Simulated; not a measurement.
# Cd4P6Br2, a composed functional: a self-consistent calculation at fixed positions

Program: an electronic-structure code (development build), plane waves with its own PAW datasets. The cell is a slab in vacuum. It was generated, and needn't be a real material.

## Input

Lengths are in Å, energies in eV and positions fractional. Keys for the starting density, mixing and convergence are left out.

```yaml
crystal:
  lattice:
    - [7.701447, 0.0, 0.0]
    - [0.863516, -6.17777, 0.0]
    - [0.0, 0.0, 21.97249478]
  atoms:
    - { symbol: Cd, position: [0.001238, 0.845238, 0.41164341] }
    - { symbol: Cd, position: [0.563114, 0.032234, 0.60202106] }
    - { symbol: Cd, position: [0.014252, 0.309106, 0.55042337] }
    - { symbol: Cd, position: [0.470372, 0.56837, 0.47169683] }
    - { symbol: P, position: [0.700232, 0.081253, 0.41915108] }
    - { symbol: P, position: [0.193732, 0.168343, 0.3924787] }
    - { symbol: P, position: [0.013449, 0.403522, 0.38684729] }
    - { symbol: P, position: [0.591713, 0.952104, 0.50248876] }
    - { symbol: P, position: [0.258972, 0.258278, 0.48924698] }
    - { symbol: P, position: [0.755952, 0.38298, 0.46993056] }
    - { symbol: Br, position: [0.997175, 0.805245, 0.55265739] }
    - { symbol: Br, position: [0.523408, 0.501251, 0.61315271] }
kpoints:
  mp_grid: { grid: [3, 3, 1], shift: [0.0, 0.0, 0.0] }
magnetization:
  spin_polarized: false
scf:
  occupations: { method: fermi_dirac }
  lower_state_search: "off"
hamiltonian:
  pseudopotentials: { kind: paw }
  xc: { exchange: r2scan, correlation: pbe }
efield:
  axis: 3
  dipole_correction: true
basis:
  ecutwfc: 500
```

## Result

- Free energy: -43207.8534 eV per cell, -3600.6544 eV per atom (its zero depends on the PAW datasets)
- Energy extrapolated to zero smearing: -43207.7959 eV per cell
- Valence electrons: 124
- k-points at the start of the run: 5
- Spin: not polarised

Electrons near each atom are the smooth valence density's integral over a sphere (radii in Å: Cd 1.40, P 1.39, Br 1.40). The spheres may overlap, only waves up to 11 Å⁻¹ are summed, and the values aren't ionic charges.

| Atom | Electrons |
|---|---|
| Cd 1 | 18.61 |
| Cd 2 | 18.66 |
| Cd 3 | 18.68 |
| Cd 4 | 18.70 |
| P 5 | 4.55 |
| P 6 | 4.95 |
| P 7 | 4.76 |
| P 8 | 4.58 |
| P 9 | 4.51 |
| P 10 | 4.55 |
| Br 11 | 6.06 |
| Br 12 | 6.05 |

Long-wave Fourier components of the smooth valence density, as its integral over the cell times exp(-iG·r), in electrons:

| h k l | d, Å | Re | Im |
|---|---|---|---|
| 0 0 1 | 21.973 | -109 | 0.93 |
| 0 0 2 | 10.986 | 71.5 | -1.18 |
| 1 0 0 | 7.627 | 2.48 | 4.97 |
| 0 0 3 | 7.324 | -26.7 | 0.37 |
| 1 0 1 | 7.205 | -7.66 | -19.8 |
| 1 0 -1 | 7.205 | 2.86 | 12.2 |
| 1 0 2 | 6.265 | 9.41 | 22.5 |
| 1 0 -2 | 6.265 | -6.02 | -20.9 |
| 0 1 0 | 6.178 | 3.54 | -5.45 |
| 0 1 1 | 5.947 | 8.57 | 7.43 |
| 0 1 -1 | 5.947 | -9.62 | 2.25 |
| 0 0 4 | 5.493 | -8.92 | 1.33 |
| 0 1 2 | 5.385 | -24.2 | -8.09 |
| 0 1 -2 | 5.385 | 9.19 | 1.00 |

This state isn't known to be the ground state.
